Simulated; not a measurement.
# O9BaTa2Bi2, r2SCAN: a self-consistent calculation at fixed positions

Program: an electronic-structure code (development build), plane waves with its own PAW datasets. The cell is strained, with displaced atoms. It was generated, and needn't be a real material.

## Input

Lengths are in Å, energies in eV and positions fractional. Keys for the starting density, mixing and convergence are left out.

```yaml
crystal:
  lattice:
    - [-0.010275, 3.833306, -0.004421]
    - [3.825132, -0.010275, 0.015484]
    - [1.856979, 1.92592, -12.562297]
  atoms:
    - { symbol: O, position: [0.334052, 0.332441, 0.321816] }
    - { symbol: O, position: [0.649356, 0.661174, 0.682684] }
    - { symbol: Ba, position: [0.013795, 0.001722, 0.001684] }
    - { symbol: Ta, position: [0.403988, 0.389827, 0.179348] }
    - { symbol: Ta, position: [0.591517, 0.603594, 0.826311] }
    - { symbol: O, position: [0.49372, 0.501588, 0.005771] }
    - { symbol: O, position: [0.75339, 0.239321, 0.493961] }
    - { symbol: O, position: [0.253714, 0.753666, 0.499289] }
    - { symbol: O, position: [0.908146, 0.432697, 0.156544] }
    - { symbol: O, position: [0.42907, 0.930656, 0.156518] }
    - { symbol: O, position: [0.063406, 0.594324, 0.839264] }
    - { symbol: O, position: [0.574178, 0.095354, 0.842522] }
    - { symbol: Bi, position: [0.208178, 0.200586, 0.595187] }
    - { symbol: Bi, position: [0.808114, 0.790251, 0.408026] }
kpoints:
  mp_grid: { grid: [5, 5, 2], shift: [0.0, 0.0, 0.0] }
magnetization:
  spin_polarized: false
scf:
  occupations: { method: cold, width: 0.0175 }
  lower_state_search: "off"
hamiltonian:
  pseudopotentials: { kind: paw }
  xc: r2scan
basis:
  ecutwfc: 500
```

## Result

- Free energy: -55803.6833 eV per cell, -3985.9774 eV per atom (its zero depends on the PAW datasets)
- Energy extrapolated to zero smearing: -55803.6833 eV per cell
- Valence electrons: 120
- k-points at the start of the run: 26
- Spin: not polarised

Electrons near each atom are the smooth valence density's integral over a sphere (radii in Å: O 0.95, Ba 1.40, Ta 1.40, Bi 1.40). The spheres may overlap, only waves up to 11 Å⁻¹ are summed, and the values aren't ionic charges.

| Atom | Electrons |
|---|---|
| O 1 | 5.80 |
| O 2 | 5.78 |
| Ba 3 | 7.51 |
| Ta 4 | 12.49 |
| Ta 5 | 12.45 |
| O 6 | 5.77 |
| O 7 | 5.77 |
| O 8 | 5.77 |
| O 9 | 5.89 |
| O 10 | 5.92 |
| O 11 | 5.92 |
| O 12 | 5.91 |
| Bi 13 | 12.59 |
| Bi 14 | 12.70 |

Long-wave Fourier components of the smooth valence density, as its integral over the cell times exp(-iG·r), in electrons:

| h k l | d, Å | Re | Im |
|---|---|---|---|
| 0 0 1 | 12.568 | -1.30 | -0.36 |
| 0 0 2 | 6.284 | 4.82 | 0.24 |
| 0 0 3 | 4.189 | -23.0 | -1.60 |
| 1 0 1 | 3.791 | -14.1 | 0.03 |
| 1 0 0 | 3.788 | -13.4 | -0.48 |
| 0 1 0 | 3.786 | -12.2 | -0.19 |
| 0 1 1 | 3.777 | -15.2 | 0.05 |
| 0 1 -1 | 3.490 | -1.54 | -0.23 |
| 1 0 2 | 3.489 | -3.72 | 0.94 |
| 1 0 -1 | 3.483 | -3.51 | 0.66 |
| 0 1 2 | 3.469 | -4.06 | 0.09 |
| 0 0 4 | 3.142 | -11.9 | 0.35 |
| 0 1 -2 | 3.056 | 24.6 | 0.91 |
| 1 0 3 | 3.051 | 24.3 | -2.82 |

This state isn't known to be the ground state.
